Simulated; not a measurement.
# NaMg2Rh, a composed functional: a self-consistent calculation at fixed positions

Program: an electronic-structure code (development build), plane waves with its own PAW datasets. The cell is a known structure type with other elements put in, then strained and with its atoms displaced. It was generated, and needn't be a real material.

## Input

Lengths are in Å, energies in eV and positions fractional. Keys for the starting density, mixing and convergence are left out.

```yaml
crystal:
  lattice:
    - [3.487653, 0.018567, -0.008266]
    - [-1.727747, 3.008838, -0.001052]
    - [-0.024534, -2.022082, 5.868738]
  atoms:
    - { symbol: Na, position: [0.958715, 0.938408, 0.97955] }
    - { symbol: Mg, position: [0.151424, 0.443091, 0.694129] }
    - { symbol: Mg, position: [0.760026, 0.505798, 0.274635] }
    - { symbol: Rh, position: [0.466191, 0.998976, 0.504491] }
kpoints:
  mp_grid: { grid: [4, 4, 2], shift: [0, 0, 0] }
magnetization:
  spin_polarized: false
scf:
  occupations: { method: gaussian, width: 0.0251 }
hamiltonian:
  pseudopotentials: { kind: paw }
  xc: { preset: r2scan0, exx: 0.19 }
basis:
  ecutwfc: 500
```

## Result

The hybrid ran on the mesh above. Its free energy and density were then corrected to a 6×6×3 mesh, by adding the change that an r2SCAN run showed between the two meshes.

- Free energy: -11752.8178 eV per cell, -2938.2044 eV per atom (its zero depends on the PAW datasets)
- Valence electrons: 46
- k-points at the start of the run: 20
- Spin: not polarised

Electrons near each atom are the smooth valence density's integral over a sphere (radii in Å: Na 1.40, Mg 1.40, Rh 1.40). The spheres may overlap, only waves up to 11 Å⁻¹ are summed, and the values aren't ionic charges.

| Atom | Electrons |
|---|---|
| Na 1 | 8.60 |
| Mg 2 | 9.77 |
| Mg 3 | 9.43 |
| Rh 4 | 16.71 |

Long-wave Fourier components of the smooth valence density, as its integral over the cell times exp(-iG·r), in electrons:

| h k l | d, Å | Re | Im |
|---|---|---|---|
| 0 0 1 | 5.865 | -11.5 | 1.04 |
| 1 0 0 | 2.987 | 0.38 | 0.72 |
| 0 1 -1 | 2.976 | -3.61 | 1.36 |
| 1 -1 0 | 2.964 | -6.00 | -3.27 |
| 0 0 2 | 2.933 | 4.86 | -1.33 |
| 1 0 -1 | 2.873 | 2.97 | 0.86 |
| 0 1 0 | 2.852 | 2.99 | 0.33 |
| 1 -1 1 | 2.842 | 4.21 | -0.88 |
| 0 1 -2 | 2.493 | 27.2 | 0.91 |
| 1 0 1 | 2.491 | 24.3 | 7.83 |
| 1 -1 -1 | 2.485 | 27.4 | 0.79 |
| 1 0 -2 | 2.304 | 0.10 | -1.98 |
| 0 1 1 | 2.287 | 2.27 | 4.45 |
| 1 -1 2 | 2.283 | 4.97 | 1.90 |

This state isn't known to be the ground state.
